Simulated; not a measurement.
# Ga2As2O8, r2SCAN with spin-orbit coupling: a self-consistent calculation at fixed positions

Program: an electronic-structure code (development build), plane waves with its own PAW datasets. The cell is a known structure type with other elements put in, at an estimated volume. It was generated, and needn't be a real material.

## Input

Lengths are in Å, energies in eV and positions fractional. Keys for the starting density, mixing and convergence are left out.

```yaml
crystal:
  lattice:
    - [-3.416969, 3.416969, 3.061946]
    - [3.416969, -3.416969, 3.061946]
    - [3.416969, 3.416969, -3.061946]
  atoms:
    - { symbol: Ga, position: [0.875, 0.125, 0.75] }
    - { symbol: Ga, position: [0.125, 0.875, 0.25] }
    - { symbol: As, position: [0.625, 0.375, 0.25] }
    - { symbol: As, position: [0.375, 0.625, 0.75] }
    - { symbol: O, position: [0.6322, 0.1989, 0.4333] }
    - { symbol: O, position: [0.1989, 0.2656, 0.5667] }
    - { symbol: O, position: [0.2656, 0.1989, 0.0667] }
    - { symbol: O, position: [0.1989, 0.6322, 0.9333] }
    - { symbol: O, position: [0.3678, 0.8011, 0.5667] }
    - { symbol: O, position: [0.8011, 0.3678, 0.0667] }
    - { symbol: O, position: [0.7344, 0.8011, 0.9333] }
    - { symbol: O, position: [0.8011, 0.7344, 0.4333] }
kpoints:
  mp_grid: { grid: [4, 4, 4], shift: [0.0, 0.0, 0.0] }
magnetization:
  noncollinear: true
  spin_orbit: true
scf:
  occupations: { method: fermi_dirac }
hamiltonian:
  pseudopotentials: { kind: paw_fr }
  xc: r2scan
basis:
  ecutwfc: 500
```

## Result

- Free energy: -21841.9069 eV per cell, -1820.1589 eV per atom (its zero depends on the PAW datasets)
- Energy extrapolated to zero smearing: -21841.9068 eV per cell
- Valence electrons: 104
- k-points at the start of the run: 13
- Spin: spinor wavefunctions, with every site's spin moment under 0.01 μB

Electrons near each atom are the smooth valence density's integral over a sphere (radii in Å: Ga 1.40, As 1.40, O 0.95). The spheres may overlap, only waves up to 11 Å⁻¹ are summed, and the values aren't ionic charges.

| Atom | Electrons |
|---|---|
| Ga 1 | 11.52 |
| Ga 2 | 11.52 |
| As 3 | 17.36 |
| As 4 | 17.36 |
| O 5 | 5.82 |
| O 6 | 5.82 |
| O 7 | 5.82 |
| O 8 | 5.82 |
| O 9 | 5.82 |
| O 10 | 5.82 |
| O 11 | 5.82 |
| O 12 | 5.82 |

Long-wave Fourier components of the smooth valence density, as its integral over the cell times exp(-iG·r), in electrons:

| h k l | d, Å | Re | Im |
|---|---|---|---|
| 0 1 0 | 4.561 | -3.53 | 0.00 |
| 0 1 -1 | 4.561 | 3.53 | 0.00 |
| 1 0 0 | 4.561 | -3.53 | 0.00 |
| 1 0 -1 | 4.561 | -3.53 | 0.00 |
| 1 -1 1 | 3.417 | -46.1 | 0.00 |
| 1 -1 -1 | 3.417 | 46.1 | 0.00 |
| 1 -2 0 | 2.735 | 11.1 | 0.00 |
| 0 1 1 | 2.735 | -11.1 | 0.00 |
| 0 1 -2 | 2.735 | 11.1 | 0.00 |
| 1 0 1 | 2.735 | 11.1 | 0.00 |
| 1 0 -2 | 2.735 | 11.1 | 0.00 |
| 1 -2 1 | 2.735 | 11.1 | 0.00 |
| 2 -1 0 | 2.735 | 11.1 | 0.00 |
| 2 -1 -1 | 2.735 | -11.1 | 0.00 |

This state isn't known to be the ground state.
